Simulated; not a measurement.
# ReCaBa2O6, PBE +U: a self-consistent calculation at fixed positions

Program: an electronic-structure code (development build), plane waves with its own PAW datasets. The cell is a known structure type with other elements put in, at an estimated volume. It was generated, and needn't be a real material.

## Input

Lengths are in Å, energies in eV and positions fractional. Keys for the starting density, mixing and convergence are left out.

```yaml
crystal:
  lattice:
    - [0.0, 4.17147255, 4.17147255]
    - [4.17147255, 0.0, 4.17147255]
    - [4.17147255, 4.17147255, 0.0]
  atoms:
    - { symbol: Re, position: [0.0, 0.0, 0.0], spin: 1.0 }
    - { symbol: Ca, position: [0.5, 0.5, 0.5] }
    - { symbol: Ba, position: [0.25, 0.25, 0.25] }
    - { symbol: Ba, position: [0.75, 0.75, 0.75] }
    - { symbol: O, position: [0.77328479, 0.22671521, 0.22671521] }
    - { symbol: O, position: [0.22671521, 0.77328479, 0.77328479] }
    - { symbol: O, position: [0.22671521, 0.77328479, 0.22671521] }
    - { symbol: O, position: [0.77328479, 0.22671521, 0.77328479] }
    - { symbol: O, position: [0.22671521, 0.22671521, 0.77328479] }
    - { symbol: O, position: [0.77328479, 0.77328479, 0.22671521] }
kpoints:
  mp_grid: { grid: [4, 4, 4], shift: [0.0, 0.0, 0.0] }
magnetization:
  spin_polarized: true
scf:
  occupations: { method: gaussian, width: 0.0322 }
hamiltonian:
  pseudopotentials: { kind: paw }
  xc: pbe
  hubbard:
    projectors: all-electron-ortho-atomic
    sites: [{ species: Re, l: d, u_eff: 3.4 }]
basis:
  ecutwfc: 420
```

## Result

- Free energy: -27995.0050 eV per cell, -2799.5005 eV per atom (its zero depends on the PAW datasets)
- Energy extrapolated to zero smearing: -27995.0050 eV per cell
- Valence electrons: 81
- k-points at the start of the run: 36 (the crystal's symmetry wasn't imposed)
- Spin: collinear
- Total spin moment of the cell: about 1.0 μB

Electrons near each atom are the smooth valence density's integral over a sphere (radii in Å: Re 1.40, Ca 1.40, Ba 1.40, O 0.95). The spheres may overlap, only waves up to 11 Å⁻¹ are summed, and the values aren't ionic charges. The spin moments are the program's own, from other spheres that don't overlap.

| Atom | Electrons | Spin moment, μB |
|---|---|---|
| Re 1 | 14.98 | 0.44 |
| Ca 2 | 8.81 | 0.01 |
| Ba 3 | 7.37 | 0.01 |
| Ba 4 | 7.37 | 0.01 |
| O 5 | 5.75 | 0.01 |
| O 6 | 5.75 | 0.01 |
| O 7 | 5.75 | 0.01 |
| O 8 | 5.75 | 0.01 |
| O 9 | 5.75 | 0.01 |
| O 10 | 5.75 | 0.01 |

Eigenvalues of the Hubbard occupation matrices (spin up; spin down):

- Re 1 5d: 0.44 0.44 0.46 0.46 0.93; 0.34 0.39 0.39 0.43 0.43

Long-wave Fourier components of the smooth valence density, as the integral over the cell of the density times exp(-iG·r), in electrons:

| h k l | d, Å | Re | Im |
|---|---|---|---|
| 0 0 1 | 4.817 | 8.42 | 0.00 |
| 0 1 0 | 4.817 | 8.42 | 0.00 |
| 1 0 0 | 4.817 | 8.42 | 0.00 |
| 1 1 1 | 4.817 | 8.42 | 0.00 |
| 0 1 1 | 4.171 | 17.6 | 0.00 |
| 1 0 1 | 4.171 | 17.6 | 0.00 |
| 1 1 0 | 4.171 | 17.6 | 0.00 |
| 1 2 1 | 2.950 | 11.8 | 0.00 |
| 2 1 1 | 2.950 | 11.8 | 0.00 |
| 0 1 -1 | 2.950 | 11.9 | 0.00 |
| 1 0 -1 | 2.950 | 11.9 | 0.00 |
| 1 1 2 | 2.950 | 11.8 | 0.00 |
| 1 -1 0 | 2.950 | 11.9 | 0.00 |
| 0 1 2 | 2.515 | 0.62 | 0.00 |

This state isn't known to be the ground state.
